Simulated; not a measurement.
# BiNi2Pr3O5N, PBE: a self-consistent calculation at fixed positions

Program: an electronic-structure code (development build), plane waves with its own PAW datasets. The cell is a crystal's, with a point defect. It was generated, and needn't be a real material.

## Input

Lengths are in Å, energies in eV and positions fractional. Keys for the starting density, mixing and convergence are left out.

```yaml
crystal:
  lattice:
    - [2.933997, 5.116887, -0.053338]
    - [3.001252, -5.155756, 0.004567]
    - [2.036309, 0.018319, -5.56019]
  atoms:
    - { symbol: Bi, position: [0.966284, 0.960559, 0.997021] }
    - { symbol: Ni, position: [0.319018, 0.660475, 0.016283] }
    - { symbol: Ni, position: [0.636133, 0.321286, 0.010331] }
    - { symbol: Pr, position: [0.171487, 0.840873, 0.500913] }
    - { symbol: Pr, position: [0.857159, 0.145939, 0.487308] }
    - { symbol: Pr, position: [0.51197, 0.500795, 0.511928] }
    - { symbol: O, position: [0.768979, 0.771214, 0.796082] }
    - { symbol: O, position: [0.263915, 0.26212, 0.229268] }
    - { symbol: O, position: [0.401489, 0.084066, 0.795499] }
    - { symbol: O, position: [0.915177, 0.596733, 0.245058] }
    - { symbol: O, position: [0.580205, 0.918035, 0.205831] }
    - { symbol: "N", position: [0.079273, 0.409323, 0.781729] }
kpoints:
  mp_grid: { grid: [4, 4, 3], shift: [0.0, 0.0, 0.5] }
magnetization:
  spin_polarized: false
scf:
  occupations: { method: fermi_dirac }
  lower_state_search: "off"
hamiltonian:
  pseudopotentials: { kind: paw }
  xc: pbe
basis:
  ecutwfc: 420
```

## Result

- Free energy: -48101.3711 eV per cell, -4008.4476 eV per atom (its zero depends on the PAW datasets)
- Energy extrapolated to zero smearing: -48100.7658 eV per cell
- Valence electrons: 125
- k-points at the start of the run: 26
- Spin: not polarised

Electrons near each atom are the smooth valence density's integral over a sphere (radii in Å: Bi 1.40, Ni 1.38, Pr 1.40, O 0.95, N 1.02). The spheres may overlap, only waves up to 11 Å⁻¹ are summed, and the values aren't ionic charges.

| Atom | Electrons |
|---|---|
| Bi 1 | 13.17 |
| Ni 2 | 17.20 |
| Ni 3 | 17.22 |
| Pr 4 | 10.57 |
| Pr 5 | 10.59 |
| Pr 6 | 10.58 |
| O 7 | 5.77 |
| O 8 | 5.63 |
| O 9 | 5.60 |
| O 10 | 5.64 |
| O 11 | 5.62 |
| N 12 | 4.65 |

Long-wave Fourier components of the smooth valence density, as its integral over the cell times exp(-iG·r), in electrons:

| h k l | d, Å | Re | Im |
|---|---|---|---|
| 0 0 1 | 5.543 | 21.7 | -3.77 |
| 1 -1 0 | 5.136 | 0.37 | -2.78 |
| 0 1 0 | 4.920 | -1.56 | 2.95 |
| 1 0 0 | 4.854 | -5.61 | -0.27 |
| 0 1 1 | 4.410 | -4.15 | 3.84 |
| 1 0 1 | 4.396 | -8.94 | 1.43 |
| 1 -1 1 | 3.789 | -4.69 | 1.30 |
| 1 -1 -1 | 3.746 | -7.47 | -3.86 |
| 0 1 -1 | 3.223 | -4.65 | -1.01 |
| 1 0 -1 | 3.191 | -8.43 | -0.77 |
| 1 -2 0 | 2.936 | 18.2 | 1.77 |
| 1 1 1 | 2.930 | 12.9 | 9.08 |
| 2 -1 0 | 2.894 | 18.0 | 9.23 |
| 1 0 2 | 2.816 | -8.69 | 4.66 |

This state isn't known to be the ground state.
